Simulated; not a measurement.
# O6Sr2LaRe, a composed functional: a self-consistent calculation at fixed positions

Program: an electronic-structure code (development build), plane waves with its own PAW datasets. The cell is a known structure type with other elements put in, at an estimated volume. It was generated, and needn't be a real material.

## Input

Lengths are in Å, energies in eV and positions fractional. Keys for the starting density, mixing and convergence are left out.

```yaml
crystal:
  lattice:
    - [0.0, 4.13862642, 4.13862642]
    - [4.13862642, 0.0, 4.13862642]
    - [4.13862642, 4.13862642, 0.0]
  atoms:
    - { symbol: O, position: [0.75, 0.25, 0.25] }
    - { symbol: O, position: [0.25, 0.75, 0.25] }
    - { symbol: O, position: [0.25, 0.75, 0.75] }
    - { symbol: O, position: [0.75, 0.25, 0.75] }
    - { symbol: O, position: [0.25, 0.25, 0.75] }
    - { symbol: O, position: [0.75, 0.75, 0.25] }
    - { symbol: Sr, position: [0.25, 0.25, 0.25] }
    - { symbol: Sr, position: [0.75, 0.75, 0.75] }
    - { symbol: La, position: [0.5, 0.5, 0.5] }
    - { symbol: Re, position: [0.0, 0.0, 0.0] }
kpoints:
  mp_grid: { grid: [4, 4, 4], shift: [0.0, 0.0, 0.0] }
magnetization:
  spin_polarized: false
scf:
  occupations: { method: fermi_dirac }
  lower_state_search: "off"
hamiltonian:
  pseudopotentials: { kind: paw }
  xc: { exchange: r2scan, correlation: pbe }
basis:
  ecutwfc: 500
```

## Result

- Free energy: -27670.4926 eV per cell, -2767.0493 eV per atom (its zero depends on the PAW datasets)
- Energy extrapolated to zero smearing: -27670.3960 eV per cell
- Valence electrons: 82
- k-points at the start of the run: 8
- Spin: not polarised

Electrons near each atom are the smooth valence density's integral over a sphere (radii in Å: O 0.95, Sr 1.40, La 1.40, Re 1.40). The spheres may overlap, only waves up to 11 Å⁻¹ are summed, and the values aren't ionic charges.

| Atom | Electrons |
|---|---|
| O 1 | 5.78 |
| O 2 | 5.78 |
| O 3 | 5.78 |
| O 4 | 5.78 |
| O 5 | 5.78 |
| O 6 | 5.78 |
| Sr 7 | 7.94 |
| Sr 8 | 7.94 |
| La 9 | 9.37 |
| Re 10 | 13.70 |

Long-wave Fourier components of the smooth valence density, as its integral over the cell times exp(-iG·r), in electrons:

| h k l | d, Å | Re | Im |
|---|---|---|---|
| 0 0 1 | 4.779 | 4.09 | 0.00 |
| 0 1 0 | 4.779 | 4.09 | 0.00 |
| 1 0 0 | 4.779 | 4.09 | 0.00 |
| 1 1 1 | 4.779 | 4.09 | 0.00 |
| 0 1 1 | 4.139 | 14.9 | 0.00 |
| 1 0 1 | 4.139 | 14.9 | 0.00 |
| 1 1 0 | 4.139 | 14.9 | 0.00 |
| 0 1 -1 | 2.926 | 11.8 | 0.00 |
| 1 0 -1 | 2.926 | 11.8 | 0.00 |
| 1 1 2 | 2.926 | 11.8 | 0.00 |
| 1 2 1 | 2.926 | 11.8 | 0.00 |
| 1 -1 0 | 2.926 | 11.8 | 0.00 |
| 2 1 1 | 2.926 | 11.8 | 0.00 |
| 0 1 2 | 2.496 | 3.58 | 0.00 |

This state isn't known to be the ground state.
